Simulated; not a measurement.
# I2O2Br2Ag2Rh2Se4, a composed functional: a self-consistent calculation at fixed positions

Program: an electronic-structure code (development build), plane waves with its own PAW datasets. The cell is a stack of two films. It was generated, and needn't be a real material.

## Input

Lengths are in Å, energies in eV and positions fractional. Keys for the starting density, mixing and convergence are left out.

```yaml
crystal:
  lattice:
    - [8.662257, 0.066668, -0.007286]
    - [0.030489, 4.054597, 0.030555]
    - [-0.008293, 0.076045, 9.993954]
  atoms:
    - { symbol: I, position: [0.108976, 0.013601, 0.096971] }
    - { symbol: I, position: [0.849753, 0.539118, 0.303943] }
    - { symbol: O, position: [0.970325, 0.099861, 0.305948] }
    - { symbol: O, position: [0.011655, 0.486791, 0.089718] }
    - { symbol: Br, position: [0.329402, 0.998782, 0.310686] }
    - { symbol: Br, position: [0.634681, 0.537385, 0.092116] }
    - { symbol: Ag, position: [0.140616, 0.797995, 0.502716] }
    - { symbol: Ag, position: [0.89868, 0.241603, 0.808936] }
    - { symbol: Rh, position: [0.552823, 0.230846, 0.648687] }
    - { symbol: Rh, position: [0.365464, 0.779023, 0.907716] }
    - { symbol: Se, position: [0.345633, 0.672866, 0.62155] }
    - { symbol: Se, position: [0.160072, 0.237095, 0.911213] }
    - { symbol: Se, position: [0.749933, 0.702445, 0.599386] }
    - { symbol: Se, position: [0.568812, 0.219521, 0.889461] }
kpoints:
  mp_grid: { grid: [2, 5, 2], shift: [0.0, 0.0, 0.0] }
magnetization:
  spin_polarized: false
scf:
  occupations: { method: fermi_dirac }
  lower_state_search: "off"
hamiltonian:
  pseudopotentials: { kind: paw }
  xc: { exchange: r2scan, correlation: pbe }
basis:
  ecutwfc: 500
```

## Result

- Free energy: -71711.2650 eV per cell, -5122.2332 eV per atom (its zero depends on the PAW datasets)
- Energy extrapolated to zero smearing: -71711.1426 eV per cell
- Valence electrons: 196
- k-points at the start of the run: 12
- Spin: not polarised

Electrons near each atom are the smooth valence density's integral over a sphere (radii in Å: I 1.40, O 0.95, Br 1.40, Ag 1.40, Rh 1.40, Se 1.40). The spheres may overlap, only waves up to 11 Å⁻¹ are summed, and the values aren't ionic charges.

| Atom | Electrons |
|---|---|
| I 1 | 15.39 |
| I 2 | 14.96 |
| O 3 | 5.57 |
| O 4 | 5.61 |
| Br 5 | 6.09 |
| Br 6 | 6.08 |
| Ag 7 | 18.10 |
| Ag 8 | 17.88 |
| Rh 9 | 16.01 |
| Rh 10 | 15.97 |
| Se 11 | 15.18 |
| Se 12 | 15.57 |
| Se 13 | 14.83 |
| Se 14 | 15.05 |

Long-wave Fourier components of the smooth valence density, as its integral over the cell times exp(-iG·r), in electrons:

| h k l | d, Å | Re | Im |
|---|---|---|---|
| 0 0 1 | 9.993 | 7.23 | 34.2 |
| 1 0 0 | 8.662 | 11.5 | -11.1 |
| 1 0 -1 | 6.551 | 4.23 | 21.2 |
| 1 0 1 | 6.539 | 3.49 | -43.5 |
| 0 0 2 | 4.997 | 9.58 | 2.13 |
| 1 0 -2 | 4.332 | -6.19 | -40.6 |
| 2 0 0 | 4.331 | 1.06 | -4.51 |
| 1 0 2 | 4.325 | 1.79 | -22.1 |
| 0 1 0 | 4.054 | 2.36 | -2.82 |
| 2 0 -1 | 3.976 | 21.8 | -10.7 |
| 2 0 1 | 3.971 | 15.7 | -9.56 |
| 0 1 1 | 3.777 | 25.8 | -38.2 |
| 0 1 -1 | 3.737 | -5.92 | -39.2 |
| 1 1 0 | 3.693 | 25.0 | -28.5 |

This state isn't known to be the ground state.
